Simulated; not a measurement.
# Re2LaZn2, r2SCAN: a self-consistent calculation at fixed positions

Program: an electronic-structure code (development build), plane waves with its own PAW datasets. The cell is a known structure type with other elements put in, at an estimated volume. It was generated, and needn't be a real material.

## Input

Lengths are in Å, energies in eV and positions fractional. Keys for the starting density, mixing and convergence are left out.

```yaml
crystal:
  lattice:
    - [0.0, 4.2532298, 0.0]
    - [4.2532298, 0.0, 0.0]
    - [2.1266149, 2.1266149, -5.45774942]
  atoms:
    - { symbol: Re, position: [0.75, 0.25, 0.5] }
    - { symbol: Re, position: [0.25, 0.75, 0.5] }
    - { symbol: La, position: [0.0, 0.0, 0.0] }
    - { symbol: Zn, position: [0.378, 0.378, 0.244] }
    - { symbol: Zn, position: [0.622, 0.622, 0.756] }
kpoints:
  mp_grid: { grid: [5, 5, 4], shift: [0.5, 0.5, 0.5] }
magnetization:
  spin_polarized: false
scf:
  occupations: { method: fermi_dirac }
  lower_state_search: "off"
hamiltonian:
  pseudopotentials: { kind: paw }
  xc: r2scan
basis:
  ecutwfc: 500
```

## Result

- Free energy: -34675.8621 eV per cell, -6935.1724 eV per atom (its zero depends on the PAW datasets)
- Energy extrapolated to zero smearing: -34675.7856 eV per cell
- Valence electrons: 65
- k-points at the start of the run: 30
- Spin: not polarised

Electrons near each atom are the smooth valence density's integral over a sphere (radii in Å: Re 1.40, La 1.40, Zn 1.40). The spheres may overlap, only waves up to 11 Å⁻¹ are summed, and the values aren't ionic charges.

| Atom | Electrons |
|---|---|
| Re 1 | 13.52 |
| Re 2 | 13.52 |
| La 3 | 8.16 |
| Zn 4 | 11.78 |
| Zn 5 | 11.78 |

Long-wave Fourier components of the smooth valence density, as its integral over the cell times exp(-iG·r), in electrons:

| h k l | d, Å | Re | Im |
|---|---|---|---|
| 0 0 1 | 5.458 | -16.2 | 0.00 |
| 0 1 0 | 3.963 | -8.04 | 0.00 |
| 0 1 1 | 3.963 | -8.04 | 0.00 |
| 1 0 0 | 3.963 | -8.04 | 0.00 |
| 1 0 1 | 3.963 | -8.04 | 0.00 |
| 1 1 1 | 3.007 | 4.44 | 0.00 |
| 1 -1 0 | 3.007 | 4.44 | 0.00 |
| 0 1 2 | 2.765 | 14.1 | 0.00 |
| 0 1 -1 | 2.765 | 14.1 | 0.00 |
| 1 0 2 | 2.765 | 14.1 | 0.00 |
| 1 0 -1 | 2.765 | 14.1 | 0.00 |
| 0 0 2 | 2.729 | 1.80 | 0.00 |
| 1 1 0 | 2.634 | 17.7 | 0.00 |
| 1 1 2 | 2.634 | 17.7 | 0.00 |

This state isn't known to be the ground state.
